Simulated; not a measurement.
# Pd4Re2Bi4, a composed functional: a self-consistent calculation at fixed positions

Program: an electronic-structure code (development build), plane waves with its own PAW datasets. The cell is a known structure type with other elements put in, at an estimated volume. It was generated, and needn't be a real material.

## Input

Lengths are in Å, energies in eV and positions fractional. Keys for the starting density, mixing and convergence are left out.

```yaml
crystal:
  lattice:
    - [0.0, 5.937704, 0.0]
    - [5.156841, -2.968852, 0.0]
    - [1.730757, 0.0, -7.781245]
  atoms:
    - { symbol: Pd, position: [0.25821, 0.2537, 0.99652] }
    - { symbol: Pd, position: [0.00451, 0.7463, 0.50348] }
    - { symbol: Pd, position: [0.74179, 0.7463, 0.00348] }
    - { symbol: Pd, position: [0.99549, 0.2537, 0.49652] }
    - { symbol: Re, position: [0.11899, 0.0, 0.75] }
    - { symbol: Re, position: [0.88101, 0.0, 0.25] }
    - { symbol: Bi, position: [0.48, 0.6998, 0.64933] }
    - { symbol: Bi, position: [0.7802, 0.3002, 0.85067] }
    - { symbol: Bi, position: [0.52, 0.3002, 0.35067] }
    - { symbol: Bi, position: [0.2198, 0.6998, 0.14933] }
kpoints:
  mp_grid: { grid: [4, 4, 3], shift: [0.0, 0.5, 0.0] }
magnetization:
  spin_polarized: false
scf:
  occupations: { method: fermi_dirac }
  lower_state_search: "off"
hamiltonian:
  pseudopotentials: { kind: paw }
  xc: { exchange: { b88: 0.68, slater: 0.32 }, correlation: pbe }
basis:
  ecutwfc: 420
```

## Result

- Free energy: -98452.0337 eV per cell, -9845.2034 eV per atom (its zero depends on the PAW datasets)
- Energy extrapolated to zero smearing: -98451.8100 eV per cell
- Valence electrons: 162
- k-points at the start of the run: 16
- Spin: not polarised

Electrons near each atom are the smooth valence density's integral over a sphere (radii in Å: Pd 1.40, Re 1.40, Bi 1.40). The spheres may overlap, only waves up to 11 Å⁻¹ are summed, and the values aren't ionic charges.

| Atom | Electrons |
|---|---|
| Pd 1 | 17.26 |
| Pd 2 | 17.26 |
| Pd 3 | 17.26 |
| Pd 4 | 17.26 |
| Re 5 | 13.31 |
| Re 6 | 13.31 |
| Bi 7 | 12.64 |
| Bi 8 | 12.64 |
| Bi 9 | 12.64 |
| Bi 10 | 12.64 |

Long-wave Fourier components of the smooth valence density, as its integral over the cell times exp(-iG·r), in electrons:

| h k l | d, Å | Re | Im |
|---|---|---|---|
| 1 0 0 | 5.114 | 27.9 | 0.00 |
| 1 -1 0 | 5.114 | 27.9 | 0.00 |
| 0 1 0 | 5.034 | 8.04 | 0.00 |
| 1 0 1 | 4.508 | -14.7 | 0.00 |
| 1 -1 -1 | 4.508 | 14.7 | 0.00 |
| 1 0 -1 | 4.073 | -16.1 | 0.00 |
| 1 -1 1 | 4.073 | 16.1 | 0.00 |
| 0 0 2 | 3.891 | 22.4 | 0.00 |
| 0 1 2 | 3.464 | 18.4 | 0.00 |
| 1 0 2 | 3.276 | -2.43 | 0.00 |
| 1 -1 -2 | 3.276 | -2.43 | 0.00 |
| 2 -1 0 | 2.969 | -4.24 | 0.00 |
| 1 0 -2 | 2.944 | 28.9 | 0.00 |
| 1 -1 2 | 2.944 | 28.9 | 0.00 |

This state isn't known to be the ground state.
